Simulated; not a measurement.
# Si4N4, a composed functional: a self-consistent calculation at fixed positions

Program: an electronic-structure code (development build), plane waves with its own PAW datasets. The cell is a known structure type with other elements put in, then strained and with its atoms displaced. It was generated, and needn't be a real material.

## Input

Lengths are in Å, energies in eV and positions fractional. Keys for the starting density, mixing and convergence are left out.

```yaml
crystal:
  lattice:
    - [4.531784, -0.042116, 0.016107]
    - [-0.042116, 4.488751, -0.025431]
    - [0.016107, -0.025431, 4.524202]
  atoms:
    - { symbol: Si, position: [0.848649, 0.845732, 0.844739] }
    - { symbol: Si, position: [0.66228, 0.162325, 0.340375] }
    - { symbol: Si, position: [0.333078, 0.661972, 0.162152] }
    - { symbol: Si, position: [0.163105, 0.340699, 0.658303] }
    - { symbol: "N", position: [0.138412, 0.135014, 0.141875] }
    - { symbol: "N", position: [0.360674, 0.866221, 0.639863] }
    - { symbol: "N", position: [0.644312, 0.372398, 0.86038] }
    - { symbol: "N", position: [0.862617, 0.641449, 0.365453] }
kpoints:
  mp_grid: { grid: [4, 4, 4], shift: [0.5, 0.5, 0.5] }
magnetization:
  spin_polarized: false
scf:
  occupations: { method: fermi_dirac }
  lower_state_search: "off"
hamiltonian:
  pseudopotentials: { kind: paw }
  xc: { exchange: rpbe, correlation: lyp }
basis:
  ecutwfc: 420
```

## Result

- Free energy: -4089.9031 eV per cell, -511.2379 eV per atom (its zero depends on the PAW datasets)
- Energy extrapolated to zero smearing: -4089.8397 eV per cell
- Valence electrons: 36
- k-points at the start of the run: 32
- Spin: not polarised

Electrons near each atom are the smooth valence density's integral over a sphere (radii in Å: Si 1.40, N 1.02). The spheres may overlap, only waves up to 11 Å⁻¹ are summed, and the values aren't ionic charges.

| Atom | Electrons |
|---|---|
| Si 1 | 3.09 |
| Si 2 | 3.07 |
| Si 3 | 3.08 |
| Si 4 | 3.08 |
| N 5 | 4.58 |
| N 6 | 4.56 |
| N 7 | 4.55 |
| N 8 | 4.57 |

Long-wave Fourier components of the smooth valence density, as its integral over the cell times exp(-iG·r), in electrons:

| h k l | d, Å | Re | Im |
|---|---|---|---|
| 1 0 0 | 4.531 | 0.33 | -0.05 |
| 0 0 1 | 4.524 | -0.14 | -0.01 |
| 0 1 0 | 4.488 | 0.06 | 0.18 |
| 1 -1 0 | 3.219 | 0.11 | -5.15 |
| 1 0 1 | 3.213 | -0.08 | -4.82 |
| 0 1 -1 | 3.204 | -0.02 | -4.50 |
| 1 0 -1 | 3.190 | 0.14 | 4.91 |
| 0 1 1 | 3.168 | -0.10 | -4.91 |
| 1 1 0 | 3.159 | 0.09 | -5.11 |
| 1 -1 1 | 2.639 | 3.63 | -3.79 |
| 1 -1 -1 | 2.607 | 3.36 | 3.94 |
| 1 1 -1 | 2.594 | 3.37 | -3.97 |
| 1 1 1 | 2.587 | 3.87 | 3.60 |
| 2 0 0 | 2.266 | -2.22 | 0.04 |

This state isn't known to be the ground state.
